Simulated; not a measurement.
# Ti10B6, a composed functional: a self-consistent calculation at fixed positions

Program: an electronic-structure code (development build), plane waves with its own PAW datasets. The cell is a known structure type with other elements put in, at an estimated volume. It was generated, and needn't be a real material.

## Input

Lengths are in Å, energies in eV and positions fractional. Keys for the starting density, mixing and convergence are left out.

```yaml
crystal:
  lattice:
    - [6.960366, 0.0, 0.0]
    - [-3.480183, 6.027854, 0.0]
    - [0.0, 0.0, 4.813049]
  atoms:
    - { symbol: Ti, position: [0.3333, 0.6667, 0.0] }
    - { symbol: Ti, position: [0.6666, 0.3333, 0.5] }
    - { symbol: Ti, position: [0.6667, 0.3333, 0.0] }
    - { symbol: Ti, position: [0.3334, 0.6667, 0.5] }
    - { symbol: B, position: [0.6, 0.0, 0.25] }
    - { symbol: B, position: [0.6, 0.6, 0.75] }
    - { symbol: B, position: [0.0, 0.6, 0.25] }
    - { symbol: B, position: [0.4, 0.0, 0.75] }
    - { symbol: B, position: [0.4, 0.4, 0.25] }
    - { symbol: B, position: [0.0, 0.4, 0.75] }
    - { symbol: Ti, position: [0.23, 0.0, 0.25] }
    - { symbol: Ti, position: [0.23, 0.23, 0.75] }
    - { symbol: Ti, position: [0.0, 0.23, 0.25] }
    - { symbol: Ti, position: [0.77, 0.0, 0.75] }
    - { symbol: Ti, position: [0.77, 0.77, 0.25] }
    - { symbol: Ti, position: [0.0, 0.77, 0.75] }
kpoints:
  mp_grid: { grid: [3, 3, 4], shift: [0.0, 0.0, 0.0] }
magnetization:
  spin_polarized: false
scf:
  occupations: { method: cold, width: 0.0235 }
  lower_state_search: "off"
hamiltonian:
  pseudopotentials: { kind: paw }
  xc: { exchange: { slater: 0.39, pbe: 0.61 }, correlation: lyp }
basis:
  ecutwfc: 420
```

## Result

- Free energy: -25637.9125 eV per cell, -1602.3695 eV per atom (its zero depends on the PAW datasets)
- Energy extrapolated to zero smearing: -25637.9123 eV per cell
- Valence electrons: 138
- k-points at the start of the run: 14
- Spin: not polarised

Electrons near each atom are the smooth valence density's integral over a sphere (radii in Å: Ti 1.40, B 1.15). The spheres may overlap, only waves up to 11 Å⁻¹ are summed, and the values aren't ionic charges.

| Atom | Electrons |
|---|---|
| Ti 1 | 11.31 |
| Ti 2 | 11.31 |
| Ti 3 | 11.31 |
| Ti 4 | 11.31 |
| B 5 | 2.74 |
| B 6 | 2.74 |
| B 7 | 2.74 |
| B 8 | 2.74 |
| B 9 | 2.74 |
| B 10 | 2.74 |
| Ti 11 | 11.04 |
| Ti 12 | 11.04 |
| Ti 13 | 11.04 |
| Ti 14 | 11.04 |
| Ti 15 | 11.04 |
| Ti 16 | 11.04 |

Long-wave Fourier components of the smooth valence density, as its integral over the cell times exp(-iG·r), in electrons:

| h k l | d, Å | Re | Im |
|---|---|---|---|
| 0 1 0 | 6.028 | 2.09 | 0.00 |
| 1 0 0 | 6.028 | 2.07 | 0.00 |
| 1 -1 0 | 6.028 | 2.07 | 0.00 |
| 1 1 0 | 3.480 | 16.5 | 0.00 |
| 1 -2 0 | 3.480 | 16.5 | 0.00 |
| 2 -1 0 | 3.480 | 16.5 | 0.00 |
| 0 2 0 | 3.014 | -24.0 | 0.00 |
| 2 0 0 | 3.014 | -24.0 | 0.00 |
| 2 -2 0 | 3.014 | -24.0 | 0.00 |
| 1 1 1 | 2.820 | -18.5 | 0.00 |
| 1 1 -1 | 2.820 | 18.5 | 0.00 |
| 1 -2 1 | 2.820 | -18.5 | 0.00 |
| 1 -2 -1 | 2.820 | 18.5 | 0.00 |
| 2 -1 1 | 2.820 | 18.5 | 0.00 |

This state isn't known to be the ground state.
